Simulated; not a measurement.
# OCH2F2, r2SCAN: a self-consistent calculation at fixed positions

Program: an electronic-structure code (development build), plane waves with its own PAW datasets. The system is an isolated atom, molecule or cluster in a periodic box.

## Input

Lengths are in Å, energies in eV and positions fractional. Keys for the starting density, mixing and convergence are left out.

```yaml
crystal:
  lattice:
    - [9.924944, 0.0, 0.0]
    - [0.0, 10.796442, 0.0]
    - [0.0, 0.0, 10.198888]
  atoms:
    - { symbol: O, position: [0.589351514, 0.461971941, 0.399618418] }
    - { symbol: C, position: [0.488762841, 0.509277855, 0.474265691] }
    - { symbol: H, position: [0.57800713, 0.377500615, 0.407319985] }
    - { symbol: F, position: [0.471552259, 0.622499385, 0.434799023] }
    - { symbol: F, position: [0.533878389, 0.525859394, 0.600381582] }
    - { symbol: H, position: [0.410648486, 0.467079788, 0.47350648] }
kpoints:
  mp_grid: { grid: [1, 1, 1], shift: [0.0, 0.0, 0.0] }
magnetization:
  spin_polarized: false
scf:
  occupations: { method: fermi_dirac }
  lower_state_search: "off"
hamiltonian:
  pseudopotentials: { kind: paw }
  xc: r2scan
basis:
  ecutwfc: 500
```

## Result

- Free energy: -2469.2758 eV per cell, -411.5460 eV per atom (its zero depends on the PAW datasets)
- Energy extrapolated to zero smearing: -2469.2758 eV per cell
- Valence electrons: 26
- k-points at the start of the run: 1
- Spin: not polarised

Electrons near each atom are the smooth valence density's integral over a sphere (radii in Å: O 0.95, C 1.06, H 0.66, F 0.96). The spheres may overlap, only waves up to 11 Å⁻¹ are summed, and the values aren't ionic charges.

| Atom | Electrons |
|---|---|
| O 1 | 6.11 |
| C 2 | 5.99 |
| H 3 | 1.18 |
| F 4 | 6.95 |
| F 5 | 6.87 |
| H 6 | 1.20 |

Long-wave Fourier components of the smooth valence density, as its integral over the cell times exp(-iG·r), in electrons:

| h k l | d, Å | Re | Im |
|---|---|---|---|
| 0 1 0 | 10.796 | -22.8 | 4.10 |
| 0 0 1 | 10.199 | -21.9 | -3.35 |
| 1 0 0 | 9.925 | -23.7 | 3.14 |
| 0 1 1 | 7.414 | 19.3 | -1.42 |
| 0 1 -1 | 7.414 | 19.0 | -6.07 |
| 1 1 0 | 7.307 | 22.3 | -7.41 |
| 1 -1 0 | 7.307 | 19.3 | 0.97 |
| 1 0 1 | 7.113 | 20.6 | 0.46 |
| 1 0 -1 | 7.113 | 19.4 | -4.86 |
| 1 1 1 | 5.940 | -19.6 | 3.39 |
| 1 1 -1 | 5.940 | -17.8 | 8.82 |
| 1 -1 1 | 5.940 | -16.5 | -2.22 |
| 1 -1 -1 | 5.940 | -15.8 | -0.76 |
| 0 2 0 | 5.398 | 15.3 | -5.37 |

This state isn't known to be the ground state.
